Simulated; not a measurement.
# RbZn4As3, r2SCAN: a self-consistent calculation at fixed positions

Program: an electronic-structure code (development build), plane waves with its own PAW datasets. The cell matches entry 4326074 of the Crystallography Open Database, at 0.990 times its volume per atom.

## Input

Lengths are in Å, energies in eV and positions fractional. Keys for the starting density, mixing and convergence are left out.

```yaml
crystal:
  lattice:
    - [4.157666, 0.0, 0.0]
    - [0.0, 4.157666, 0.0]
    - [0.0, 0.0, 10.320906]
  atoms:
    - { symbol: Rb, position: [0.0, 0.0, 0.5] }
    - { symbol: Zn, position: [0.0, 0.5, 0.15912] }
    - { symbol: Zn, position: [0.5, 0.0, 0.15912] }
    - { symbol: Zn, position: [0.0, 0.5, 0.84088] }
    - { symbol: Zn, position: [0.5, 0.0, 0.84088] }
    - { symbol: As, position: [0.5, 0.5, 0.29233] }
    - { symbol: As, position: [0.5, 0.5, 0.70767] }
    - { symbol: As, position: [0.0, 0.0, 0.0] }
kpoints:
  mp_grid: { grid: [4, 4, 2], shift: [0.5, 0.5, 0.0] }
magnetization:
  spin_polarized: false
scf:
  occupations: { method: cold, width: 0.0116 }
  lower_state_search: "off"
hamiltonian:
  pseudopotentials: { kind: paw }
  xc: r2scan
basis:
  ecutwfc: 500
```

## Result

- Free energy: -31177.7474 eV per cell, -3897.2184 eV per atom (its zero depends on the PAW datasets)
- Energy extrapolated to zero smearing: -31177.7474 eV per cell
- Valence electrons: 102
- k-points at the start of the run: 6
- Spin: not polarised

Electrons near each atom are the smooth valence density's integral over a sphere (radii in Å: Rb 1.40, Zn 1.40, As 1.40). The spheres may overlap, only waves up to 11 Å⁻¹ are summed, and the values aren't ionic charges.

| Atom | Electrons |
|---|---|
| Rb 1 | 7.46 |
| Zn 2 | 11.28 |
| Zn 3 | 11.28 |
| Zn 4 | 11.28 |
| Zn 5 | 11.28 |
| As 6 | 14.24 |
| As 7 | 14.24 |
| As 8 | 14.36 |

Long-wave Fourier components of the smooth valence density, as its integral over the cell times exp(-iG·r), in electrons:

| h k l | d, Å | Re | Im |
|---|---|---|---|
| 0 0 1 | 10.321 | 23.5 | 0.00 |
| 0 0 2 | 5.160 | -20.2 | 0.00 |
| 0 1 0 | 4.158 | -6.45 | 0.00 |
| 1 0 0 | 4.158 | -6.45 | 0.00 |
| 0 1 1 | 3.857 | 12.4 | 0.00 |
| 0 1 -1 | 3.857 | 12.4 | 0.00 |
| 1 0 1 | 3.857 | 12.4 | 0.00 |
| 1 0 -1 | 3.857 | 12.4 | 0.00 |
| 0 0 3 | 3.440 | -13.8 | 0.00 |
| 0 1 2 | 3.238 | 33.5 | 0.00 |
| 0 1 -2 | 3.238 | 33.5 | 0.00 |
| 1 0 2 | 3.238 | 33.5 | 0.00 |
| 1 0 -2 | 3.238 | 33.5 | 0.00 |
| 1 1 0 | 2.940 | 0.66 | 0.00 |

This state isn't known to be the ground state.
